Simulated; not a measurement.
# Cl12Ir4, r2SCAN: a self-consistent calculation at fixed positions

Program: an electronic-structure code (development build), plane waves with its own PAW datasets. The cell is strained, with displaced atoms. It was generated, and needn't be a real material.

## Input

Lengths are in Å, energies in eV and positions fractional. Keys for the starting density, mixing and convergence are left out.

```yaml
crystal:
  lattice:
    - [-3.327906, 4.835623, -0.113493]
    - [3.320258, -0.246287, 10.125629]
    - [3.39278, 4.881584, -0.140254]
  atoms:
    - { symbol: Cl, position: [0.237373, 0.041141, 0.49844] }
    - { symbol: Cl, position: [0.75044, 0.05561, 0.045001] }
    - { symbol: Cl, position: [0.003362, 0.448688, 0.767192] }
    - { symbol: Cl, position: [0.424445, 0.435931, 0.328346] }
    - { symbol: Cl, position: [0.684444, 0.915696, 0.603764] }
    - { symbol: Cl, position: [0.197068, 0.92533, 0.079736] }
    - { symbol: Cl, position: [0.024766, 0.571521, 0.215643] }
    - { symbol: Cl, position: [0.547655, 0.570316, 0.717291] }
    - { symbol: Ir, position: [0.053901, 0.084056, 0.198967] }
    - { symbol: Ir, position: [0.19949, 0.453578, 0.998436] }
    - { symbol: Ir, position: [0.987214, 0.91469, 0.774987] }
    - { symbol: Ir, position: [0.762964, 0.598435, 0.919195] }
    - { symbol: Cl, position: [0.353106, 0.264042, 0.871107] }
    - { symbol: Cl, position: [0.842717, 0.241393, 0.378612] }
    - { symbol: Cl, position: [0.671019, 0.733326, 0.059146] }
    - { symbol: Cl, position: [0.060148, 0.738326, 0.657246] }
kpoints:
  mp_grid: { grid: [4, 2, 4], shift: [0.5, 0.5, 0.0] }
magnetization:
  spin_polarized: false
scf:
  occupations: { method: fermi_dirac, width: 0.016 }
  lower_state_search: "off"
hamiltonian:
  pseudopotentials: { kind: paw }
  xc: r2scan
basis:
  ecutwfc: 500
```

## Result

- Free energy: -60795.2135 eV per cell, -3799.7008 eV per atom (its zero depends on the PAW datasets)
- Energy extrapolated to zero smearing: -60795.2135 eV per cell
- Valence electrons: 152
- k-points at the start of the run: 16
- Spin: not polarised

Electrons near each atom are the smooth valence density's integral over a sphere (radii in Å: Cl 1.28, Ir 1.40). The spheres may overlap, only waves up to 11 Å⁻¹ are summed, and the values aren't ionic charges.

| Atom | Electrons |
|---|---|
| Cl 1 | 7.07 |
| Cl 2 | 6.31 |
| Cl 3 | 6.57 |
| Cl 4 | 6.18 |
| Cl 5 | 6.23 |
| Cl 6 | 6.43 |
| Cl 7 | 6.49 |
| Cl 8 | 6.84 |
| Ir 9 | 16.15 |
| Ir 10 | 16.57 |
| Ir 11 | 16.84 |
| Ir 12 | 17.42 |
| Cl 13 | 6.23 |
| Cl 14 | 6.19 |
| Cl 15 | 7.27 |
| Cl 16 | 6.85 |

Long-wave Fourier components of the smooth valence density, as the integral over the cell of the density times exp(-iG·r), in electrons:

| h k l | d, Å | Re | Im |
|---|---|---|---|
| 0 1 0 | 10.128 | -2.22 | 7.98 |
| 0 0 1 | 5.412 | 33.2 | 9.89 |
| 1 -1 0 | 5.332 | 36.4 | -2.52 |
| 0 1 1 | 5.312 | -37.8 | -2.78 |
| 1 0 0 | 5.269 | 35.6 | -1.79 |
| 0 2 0 | 5.064 | 37.4 | -5.19 |
| 1 0 1 | 4.853 | -0.92 | -0.48 |
| 1 -1 1 | 4.469 | 27.4 | 10.4 |
| 0 1 -1 | 4.370 | 4.24 | 11.3 |
| 1 -2 0 | 4.311 | -3.62 | -12.5 |
| 1 1 1 | 4.290 | -27.4 | -6.91 |
| 0 2 1 | 4.218 | -3.49 | -7.08 |
| 1 1 0 | 4.212 | -0.34 | 2.21 |
| 1 -2 1 | 3.600 | 4.88 | -8.52 |

This state isn't known to be the ground state.
